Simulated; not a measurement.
# Ru2Ba6, PBE with spin-orbit coupling: a self-consistent calculation at fixed positions

Program: an electronic-structure code (development build), plane waves with its own PAW datasets. The cell is a known structure type with other elements put in, at an estimated volume. It was generated, and needn't be a real material.

## Input

Lengths are in Å, energies in eV and positions fractional. Keys for the starting density, mixing and convergence are left out.

```yaml
crystal:
  lattice:
    - [7.134996, 0.0, 0.0]
    - [-3.567498, 6.179088, 0.0]
    - [0.0, 0.0, 6.443768]
  atoms:
    - { symbol: Ru, position: [0.0, 0.0, 0.0], spin: 2, spin_axis: [0.0, 0.0, 1.0] }
    - { symbol: Ru, position: [0.0, 0.0, 0.5], spin: -2, spin_axis: [0.0, 0.0, 1.0] }
    - { symbol: Ba, position: [0.3107, 0.3107, 0.25] }
    - { symbol: Ba, position: [0.0, 0.3107, 0.75] }
    - { symbol: Ba, position: [0.6893, 0.0, 0.25] }
    - { symbol: Ba, position: [0.6893, 0.6893, 0.75] }
    - { symbol: Ba, position: [0.0, 0.6893, 0.25] }
    - { symbol: Ba, position: [0.3107, 0.0, 0.75] }
kpoints:
  mp_grid: { grid: [3, 3, 3], shift: [0.0, 0.0, 0.0] }
magnetization:
  noncollinear: true
  spin_orbit: true
scf:
  occupations: { method: gaussian, width: 0.0192 }
hamiltonian:
  pseudopotentials: { kind: paw_fr }
  xc: pbe
basis:
  ecutwfc: 420
```

## Result

- Free energy: -47482.6070 eV per cell, -5935.3259 eV per atom (its zero depends on the PAW datasets)
- Energy extrapolated to zero smearing: -47482.6058 eV per cell
- Valence electrons: 92
- k-points at the start of the run: 6
- Spin: spinor wavefunctions, with every site's spin moment under 0.01 μB

Electrons near each atom are the smooth valence density's integral over a sphere (radii in Å: Ru 1.40, Ba 1.40). The spheres may overlap, only waves up to 11 Å⁻¹ are summed, and the values aren't ionic charges.

| Atom | Electrons |
|---|---|
| Ru 1 | 15.54 |
| Ru 2 | 15.54 |
| Ba 3 | 7.57 |
| Ba 4 | 7.57 |
| Ba 5 | 7.57 |
| Ba 6 | 7.57 |
| Ba 7 | 7.57 |
| Ba 8 | 7.57 |

Long-wave Fourier components of the smooth valence density, as its integral over the cell times exp(-iG·r), in electrons:

| h k l | d, Å | Re | Im |
|---|---|---|---|
| 1 0 0 | 6.179 | 32.4 | 0.00 |
| 1 -1 0 | 6.179 | 32.4 | 0.00 |
| 0 1 0 | 6.179 | 32.4 | 0.00 |
| 2 -1 0 | 3.567 | 9.19 | 0.00 |
| 1 1 0 | 3.567 | 9.19 | 0.00 |
| 1 -2 0 | 3.567 | 9.19 | 0.00 |
| 0 0 2 | 3.222 | -2.18 | 0.00 |
| 1 1 1 | 3.121 | 18.8 | 0.00 |
| 1 1 -1 | 3.121 | -18.8 | 0.00 |
| 1 -2 1 | 3.121 | 18.8 | 0.00 |
| 1 -2 -1 | 3.121 | -18.8 | 0.00 |
| 2 -1 1 | 3.121 | -18.8 | 0.00 |
| 2 -1 -1 | 3.121 | 18.8 | 0.00 |
| 2 0 0 | 3.090 | 17.0 | 0.00 |

This state isn't known to be the ground state.
